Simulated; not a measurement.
# RhAl2Rb, PBE: a self-consistent calculation at fixed positions

Program: an electronic-structure code (development build), plane waves with its own PAW datasets. The cell is a known structure type with other elements put in, then strained and with its atoms displaced. It was generated, and needn't be a real material.

## Input

Lengths are in Å, energies in eV and positions fractional. Keys for the starting density, mixing and convergence are left out.

```yaml
crystal:
  lattice:
    - [-0.054451, 3.379053, 3.360315]
    - [3.335638, -0.119126, 3.42499]
    - [3.374116, 3.482206, -0.157603]
  atoms:
    - { symbol: Rh, position: [0.516384, 0.47815, 0.475186] }
    - { symbol: Al, position: [0.25361, 0.259521, 0.259985] }
    - { symbol: Al, position: [0.689788, 0.793002, 0.745851] }
    - { symbol: Rb, position: [0.035431, 0.967114, 0.048267] }
kpoints:
  mp_grid: { grid: [5, 5, 5], shift: [0.5, 0.0, 0.0] }
magnetization:
  spin_polarized: false
scf:
  occupations: { method: fermi_dirac }
  lower_state_search: "off"
hamiltonian:
  pseudopotentials: { kind: paw }
  xc: pbe
basis:
  ecutwfc: 420
```

## Result

- Free energy: -10742.5346 eV per cell, -2685.6337 eV per atom (its zero depends on the PAW datasets)
- Energy extrapolated to zero smearing: -10742.4831 eV per cell
- Valence electrons: 32
- k-points at the start of the run: 63
- Spin: not polarised

Electrons near each atom are the smooth valence density's integral over a sphere (radii in Å: Rh 1.40, Al 1.40, Rb 1.40). The spheres may overlap, only waves up to 11 Å⁻¹ are summed, and the values aren't ionic charges.

| Atom | Electrons |
|---|---|
| Rh 1 | 16.06 |
| Al 2 | 1.89 |
| Al 3 | 1.89 |
| Rb 4 | 7.74 |

Long-wave Fourier components of the smooth valence density, as its integral over the cell times exp(-iG·r), in electrons:

| h k l | d, Å | Re | Im |
|---|---|---|---|
| 0 0 1 | 4.092 | -7.70 | -3.75 |
| 0 1 0 | 4.031 | -7.22 | -0.72 |
| 1 0 0 | 3.938 | -7.96 | 0.07 |
| 1 1 1 | 3.854 | -7.10 | -4.12 |
| 1 0 1 | 3.485 | 14.7 | -2.06 |
| 1 1 0 | 3.465 | 15.2 | 0.32 |
| 0 1 1 | 3.381 | 14.6 | 3.26 |
| 0 1 -1 | 2.540 | 12.1 | 1.35 |
| 1 0 -1 | 2.454 | 11.6 | -1.96 |
| 1 -1 0 | 2.434 | 11.2 | -3.24 |
| 1 1 2 | 2.420 | 10.5 | 1.21 |
| 1 2 1 | 2.388 | 10.9 | 2.40 |
| 2 1 1 | 2.382 | 10.9 | -0.71 |
| 1 1 -1 | 2.139 | -5.07 | 1.49 |

This state isn't known to be the ground state.
